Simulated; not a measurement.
# CoF2O2H4, B3LYP: a self-consistent calculation at fixed positions

Program: an electronic-structure code (development build), plane waves with its own PAW datasets. The cell is a known structure type with other elements put in, at an estimated volume. It was generated, and needn't be a real material.

## Input

Lengths are in Å, energies in eV and positions fractional. Keys for the starting density, mixing and convergence are left out.

```yaml
crystal:
  lattice:
    - [3.220213, 3.797017, 0.0]
    - [3.220213, -3.797017, 0.0]
    - [0.421221, 0.0, -3.156889]
  atoms:
    - { symbol: Co, position: [0.0, 0.0, 0.0] }
    - { symbol: F, position: [0.2385, 0.2385, 0.4384] }
    - { symbol: F, position: [0.7615, 0.7615, 0.5616] }
    - { symbol: O, position: [0.2396, 0.7604, 0.0] }
    - { symbol: O, position: [0.7604, 0.2396, 0.0] }
    - { symbol: H, position: [0.399, 0.781, 0.861] }
    - { symbol: H, position: [0.219, 0.601, 0.139] }
    - { symbol: H, position: [0.601, 0.219, 0.139] }
    - { symbol: H, position: [0.781, 0.399, 0.861] }
kpoints:
  mp_grid: { grid: [2, 2, 4], shift: [0, 0, 0] }
magnetization:
  spin_polarized: false
scf:
  occupations: { method: fermi_dirac }
hamiltonian:
  pseudopotentials: { kind: paw }
  xc: b3lyp
basis:
  ecutwfc: 420
```

## Result

The hybrid ran on the mesh above. Its free energy and density were then corrected to a 4×4×6 mesh, by adding the change that a BLYP run showed between the two meshes.

- Free energy: -7954.8311 eV per cell, -883.8701 eV per atom (its zero depends on the PAW datasets)
- Valence electrons: 47
- k-points at the start of the run: 9
- Spin: not polarised

Electrons near each atom are the smooth valence density's integral over a sphere (radii in Å: Co 1.39, F 0.96, O 0.95, H 0.66). The spheres may overlap, only waves up to 11 Å⁻¹ are summed, and the values aren't ionic charges.

| Atom | Electrons |
|---|---|
| Co 1 | 16.92 |
| F 2 | 6.69 |
| F 3 | 6.69 |
| O 4 | 6.30 |
| O 5 | 6.30 |
| H 6 | 1.37 |
| H 7 | 1.37 |
| H 8 | 1.37 |
| H 9 | 1.37 |

Long-wave Fourier components of the smooth valence density, as its integral over the cell times exp(-iG·r), in electrons:

| h k l | d, Å | Re | Im |
|---|---|---|---|
| 0 1 0 | 4.887 | 15.6 | 0.00 |
| 1 0 0 | 4.887 | 15.6 | 0.00 |
| 1 -1 0 | 3.797 | 14.1 | 0.00 |
| 1 1 0 | 3.192 | 11.9 | 0.00 |
| 0 0 1 | 3.157 | 12.9 | 0.00 |
| 0 1 1 | 2.783 | 7.27 | 0.00 |
| 1 0 1 | 2.783 | 7.27 | 0.00 |
| 0 1 -1 | 2.537 | 14.9 | 0.00 |
| 1 0 -1 | 2.537 | 14.9 | 0.00 |
| 0 2 0 | 2.443 | -6.75 | 0.00 |
| 2 0 0 | 2.443 | -6.75 | 0.00 |
| 1 -1 1 | 2.428 | -6.28 | 0.00 |
| 1 -1 -1 | 2.428 | -6.28 | 0.00 |
| 1 1 1 | 2.409 | 28.4 | 0.00 |

This state isn't known to be the ground state.
